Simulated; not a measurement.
# Sc2Ga2, a composed functional: a self-consistent calculation at fixed positions

Program: an electronic-structure code (development build), plane waves with its own PAW datasets. The cell is strained, with displaced atoms. It was generated, and needn't be a real material.

## Input

Lengths are in Å, energies in eV and positions fractional. Keys for the starting density, mixing and convergence are left out.

```yaml
crystal:
  lattice:
    - [4.043598, -0.011808, 0.006545]
    - [2.036779, -5.133855, 0.010737]
    - [-0.006339, 0.005698, -3.902483]
  atoms:
    - { symbol: Sc, position: [0.103845, 0.781517, 0.754126] }
    - { symbol: Sc, position: [0.77682, 0.24362, 0.34864] }
    - { symbol: Ga, position: [0.357112, 0.20427, 0.7543] }
    - { symbol: Ga, position: [0.544408, 0.856461, 0.239807] }
kpoints:
  mp_grid: { grid: [5, 4, 5], shift: [0.0, 0.0, 0.5] }
magnetization:
  spin_polarized: false
scf:
  occupations: { method: cold, width: 0.2955 }
  lower_state_search: "off"
hamiltonian:
  pseudopotentials: { kind: paw }
  xc: { exchange: r2scan, correlation: pbesol }
basis:
  ecutwfc: 500
```

## Result

- Free energy: -11880.4813 eV per cell, -2970.1203 eV per atom (its zero depends on the PAW datasets)
- Energy extrapolated to zero smearing: -11880.4773 eV per cell
- Valence electrons: 48
- k-points at the start of the run: 51
- Spin: not polarised

Electrons near each atom are the smooth valence density's integral over a sphere (radii in Å: Sc 1.40, Ga 1.40). The spheres may overlap, only waves up to 11 Å⁻¹ are summed, and the values aren't ionic charges.

| Atom | Electrons |
|---|---|
| Sc 1 | 9.45 |
| Sc 2 | 9.61 |
| Ga 3 | 12.40 |
| Ga 4 | 12.32 |

Long-wave Fourier components of the smooth valence density, as its integral over the cell times exp(-iG·r), in electrons:

| h k l | d, Å | Re | Im |
|---|---|---|---|
| 0 1 0 | 5.128 | 12.4 | -2.17 |
| 0 0 1 | 3.902 | -3.31 | 1.43 |
| 1 1 0 | 3.769 | -4.69 | 1.89 |
| 1 0 0 | 3.754 | -9.00 | -2.33 |
| 0 1 -1 | 3.110 | -4.52 | 6.28 |
| 0 1 1 | 3.101 | 5.13 | 2.07 |
| 1 1 -1 | 2.717 | 8.83 | 1.51 |
| 1 0 -1 | 2.708 | -18.2 | -10.0 |
| 1 1 1 | 2.706 | -16.4 | -1.10 |
| 1 0 1 | 2.703 | 16.0 | 3.27 |
| 1 2 0 | 2.618 | -2.78 | -0.72 |
| 1 -1 0 | 2.603 | -6.16 | -2.88 |
| 0 2 0 | 2.564 | -19.3 | 5.24 |
| 1 2 -1 | 2.179 | 22.4 | 3.31 |

This state isn't known to be the ground state.
